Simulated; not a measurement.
# NaZnZr2Se11S, PBE: a self-consistent calculation at fixed positions

Program: an electronic-structure code (development build), plane waves with its own PAW datasets. The cell is a crystal's, with a point defect. It was generated, and needn't be a real material.

## Input

Lengths are in Å, energies in eV and positions fractional. Keys for the starting density, mixing and convergence are left out.

```yaml
crystal:
  lattice:
    - [5.668729, 4.182726, -0.002043]
    - [5.636552, -4.139352, 0.023074]
    - [4.250987, 0.042366, -8.638064]
  atoms:
    - { symbol: Na, position: [0.004067, 0.999554, 0.00602] }
    - { symbol: Zn, position: [0.00193, 0.003343, 0.496612] }
    - { symbol: Zr, position: [0.505002, 0.496058, 0.766488] }
    - { symbol: Zr, position: [0.496442, 0.497546, 0.236329] }
    - { symbol: Se, position: [0.500892, 0.501215, 0.498895] }
    - { symbol: Se, position: [0.33042, 0.676082, 0.000683] }
    - { symbol: Se, position: [0.66664, 0.326606, 0.005404] }
    - { symbol: Se, position: [0.2557, 0.251077, 0.349022] }
    - { symbol: Se, position: [0.75262, 0.759289, 0.645639] }
    - { symbol: Se, position: [0.26917, 0.26712, 0.889141] }
    - { symbol: Se, position: [0.729921, 0.732353, 0.109784] }
    - { symbol: Se, position: [0.214793, 0.810171, 0.691308] }
    - { symbol: Se, position: [0.192319, 0.781489, 0.307121] }
    - { symbol: Se, position: [0.777015, 0.191371, 0.319315] }
    - { symbol: Se, position: [0.808776, 0.225103, 0.682886] }
    - { symbol: S, position: [0.201584, 0.267803, 0.618538] }
kpoints:
  mp_grid: { grid: [3, 3, 2], shift: [0.0, 0.0, 0.0] }
magnetization:
  spin_polarized: false
scf:
  occupations: { method: fermi_dirac, width: 0.0303 }
  lower_state_search: "off"
hamiltonian:
  pseudopotentials: { kind: paw }
  xc: pbe
basis:
  ecutwfc: 420
```

## Result

- Free energy: -74236.3065 eV per cell, -4639.7692 eV per atom (its zero depends on the PAW datasets)
- Energy extrapolated to zero smearing: -74236.2775 eV per cell
- Valence electrons: 227
- k-points at the start of the run: 10
- Spin: not polarised

Electrons near each atom are the smooth valence density's integral over a sphere (radii in Å: Na 1.40, Zn 1.40, Zr 1.40, Se 1.40, S 1.32). The spheres may overlap, only waves up to 11 Å⁻¹ are summed, and the values aren't ionic charges.

| Atom | Electrons |
|---|---|
| Na 1 | 8.38 |
| Zn 2 | 11.39 |
| Zr 3 | 10.47 |
| Zr 4 | 10.56 |
| Se 5 | 14.96 |
| Se 6 | 14.95 |
| Se 7 | 14.97 |
| Se 8 | 14.99 |
| Se 9 | 14.88 |
| Se 10 | 15.03 |
| Se 11 | 14.96 |
| Se 12 | 14.87 |
| Se 13 | 14.93 |
| Se 14 | 14.92 |
| Se 15 | 14.97 |
| S 16 | 4.97 |

Long-wave Fourier components of the smooth valence density, as its integral over the cell times exp(-iG·r), in electrons:

| h k l | d, Å | Re | Im |
|---|---|---|---|
| 0 0 1 | 8.646 | -7.63 | 2.17 |
| 1 0 0 | 6.449 | -16.1 | -4.82 |
| 0 1 0 | 6.423 | -15.9 | -5.35 |
| 1 0 1 | 6.060 | -14.7 | 3.24 |
| 0 1 1 | 6.001 | -12.0 | 4.96 |
| 1 1 1 | 5.578 | -3.14 | -4.14 |
| 1 1 0 | 5.076 | 72.4 | 0.19 |
| 0 1 -1 | 4.590 | -10.3 | 4.50 |
| 1 0 -1 | 4.583 | -11.9 | -1.20 |
| 1 1 2 | 4.376 | -6.32 | 2.05 |
| 0 0 2 | 4.323 | 1.24 | -4.70 |
| 1 0 2 | 4.182 | 42.5 | -0.05 |
| 1 -1 0 | 4.161 | 42.8 | -0.08 |
| 0 1 2 | 4.151 | 42.6 | -1.11 |

This state isn't known to be the ground state.
